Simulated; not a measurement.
# RbZn4As3, r2SCAN: a self-consistent calculation at fixed positions

Program: an electronic-structure code (development build), plane waves with its own PAW datasets. The cell is a known structure type with other elements put in, at an estimated volume, with no exact symmetry. It was generated, and needn't be a real material.

## Input

Lengths are in Å, energies in eV and positions fractional. Keys for the starting density, mixing and convergence are left out.

```yaml
crystal:
  lattice:
    - [4.14453654, 0.02077531, -0.00673845]
    - [0.02077531, 4.22423224, -0.04643711]
    - [-0.01672826, -0.11527471, 10.01368914]
  atoms:
    - { symbol: Rb, position: [0.991107, 0.994713, 0.498736] }
    - { symbol: Zn, position: [0.066048, 0.427053, 0.170973] }
    - { symbol: Zn, position: [0.487775, 0.988027, 0.16025] }
    - { symbol: Zn, position: [0.983393, 0.475369, 0.825589] }
    - { symbol: Zn, position: [0.515476, 0.026315, 0.825786] }
    - { symbol: As, position: [0.472637, 0.477777, 0.313523] }
    - { symbol: As, position: [0.548195, 0.496402, 0.7089] }
    - { symbol: As, position: [0.035502, 0.962188, 0.984641] }
kpoints:
  mp_grid: { grid: [4, 4, 2], shift: [0.0, 0.5, 0.5] }
magnetization:
  spin_polarized: false
scf:
  occupations: { method: fermi_dirac }
  lower_state_search: "off"
hamiltonian:
  pseudopotentials: { kind: paw }
  xc: r2scan
basis:
  ecutwfc: 500
```

## Result

- Free energy: -31176.2697 eV per cell, -3897.0337 eV per atom (its zero depends on the PAW datasets)
- Energy extrapolated to zero smearing: -31176.2688 eV per cell
- Valence electrons: 102
- k-points at the start of the run: 16
- Spin: not polarised

Electrons near each atom are the smooth valence density's integral over a sphere (radii in Å: Rb 1.40, Zn 1.40, As 1.40). The spheres may overlap, only waves up to 11 Å⁻¹ are summed, and the values aren't ionic charges.

| Atom | Electrons |
|---|---|
| Rb 1 | 7.47 |
| Zn 2 | 11.32 |
| Zn 3 | 11.18 |
| Zn 4 | 11.49 |
| Zn 5 | 11.37 |
| As 6 | 14.22 |
| As 7 | 14.45 |
| As 8 | 14.20 |

Long-wave Fourier components of the smooth valence density, as its integral over the cell times exp(-iG·r), in electrons:

| h k l | d, Å | Re | Im |
|---|---|---|---|
| 0 0 1 | 10.012 | 19.0 | 2.58 |
| 0 0 2 | 5.006 | -23.1 | 4.26 |
| 0 1 0 | 4.223 | -5.72 | -5.67 |
| 1 0 0 | 4.144 | -6.84 | -3.51 |
| 0 1 -1 | 3.923 | 16.4 | 0.42 |
| 0 1 1 | 3.860 | 12.5 | 0.10 |
| 1 0 -1 | 3.833 | 22.9 | -5.54 |
| 1 0 1 | 3.825 | 1.62 | -3.10 |
| 0 0 3 | 3.337 | -12.0 | -3.65 |
| 0 1 -2 | 3.264 | 31.9 | 8.88 |
| 1 0 -2 | 3.197 | 31.6 | -3.09 |
| 0 1 2 | 3.193 | 31.6 | 5.73 |
| 1 0 2 | 3.187 | 28.2 | -1.55 |
| 1 1 0 | 2.973 | 0.58 | -0.81 |

This state isn't known to be the ground state.
